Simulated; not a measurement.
# Cs3AlF6, PBEsol: a self-consistent calculation at fixed positions

Program: an electronic-structure code (development build), plane waves with its own PAW datasets. The cell is strained, with displaced atoms. It was generated, and needn't be a real material.

## Input

Lengths are in Å, energies in eV and positions fractional. Keys for the starting density, mixing and convergence are left out.

```yaml
crystal:
  lattice:
    - [-0.16965, 4.764183, 4.797891]
    - [4.575237, -0.052085, 4.680326]
    - [4.52419, 4.595571, -0.001038]
  atoms:
    - { symbol: Cs, position: [0.752213, 0.76276, 0.74478] }
    - { symbol: Cs, position: [0.244895, 0.258543, 0.262133] }
    - { symbol: Cs, position: [0.002438, 0.994351, 0.998893] }
    - { symbol: Al, position: [0.514315, 0.501537, 0.496568] }
    - { symbol: F, position: [0.298404, 0.707497, 0.689764] }
    - { symbol: F, position: [0.700563, 0.291444, 0.701418] }
    - { symbol: F, position: [0.683715, 0.309713, 0.300845] }
    - { symbol: F, position: [0.297834, 0.698189, 0.309498] }
    - { symbol: F, position: [0.699641, 0.694339, 0.298314] }
    - { symbol: F, position: [0.306256, 0.302586, 0.684197] }
kpoints:
  mp_grid: { grid: [3, 4, 4], shift: [0.5, 0.5, 0.0] }
magnetization:
  spin_polarized: false
scf:
  occupations: { method: fermi_dirac }
  lower_state_search: "off"
hamiltonian:
  pseudopotentials: { kind: paw }
  xc: pbesol
basis:
  ecutwfc: 420
```

## Result

- Free energy: -22099.0761 eV per cell, -2209.9076 eV per atom (its zero depends on the PAW datasets)
- Energy extrapolated to zero smearing: -22099.0761 eV per cell
- Valence electrons: 72
- k-points at the start of the run: 24
- Spin: not polarised

Electrons near each atom are the smooth valence density's integral over a sphere (radii in Å: Cs 1.40, Al 1.40, F 0.96). The spheres may overlap, only waves up to 11 Å⁻¹ are summed, and the values aren't ionic charges.

| Atom | Electrons |
|---|---|
| Cs 1 | 6.67 |
| Cs 2 | 6.67 |
| Cs 3 | 6.72 |
| Al 4 | 4.11 |
| F 5 | 6.72 |
| F 6 | 6.72 |
| F 7 | 6.74 |
| F 8 | 6.71 |
| F 9 | 6.74 |
| F 10 | 6.70 |

Long-wave Fourier components of the smooth valence density, as its integral over the cell times exp(-iG·r), in electrons:

| h k l | d, Å | Re | Im |
|---|---|---|---|
| 1 0 0 | 5.595 | -8.14 | -0.22 |
| 0 1 0 | 5.413 | -7.69 | 0.27 |
| 0 0 1 | 5.332 | -9.69 | -0.22 |
| 1 1 1 | 5.329 | -7.94 | -0.14 |
| 1 1 0 | 4.737 | 11.7 | 1.25 |
| 1 0 1 | 4.701 | 11.4 | 1.91 |
| 0 1 1 | 4.630 | 11.6 | 2.28 |
| 1 -1 0 | 3.378 | 4.69 | -0.74 |
| 2 1 1 | 3.377 | 4.76 | 0.14 |
| 1 0 -1 | 3.352 | 5.39 | 0.96 |
| 0 1 -1 | 3.298 | 4.57 | -1.44 |
| 1 2 1 | 3.271 | 4.07 | -0.72 |
| 1 1 2 | 3.224 | 4.27 | 0.29 |
| 2 1 0 | 2.900 | 3.75 | -0.52 |

This state isn't known to be the ground state.
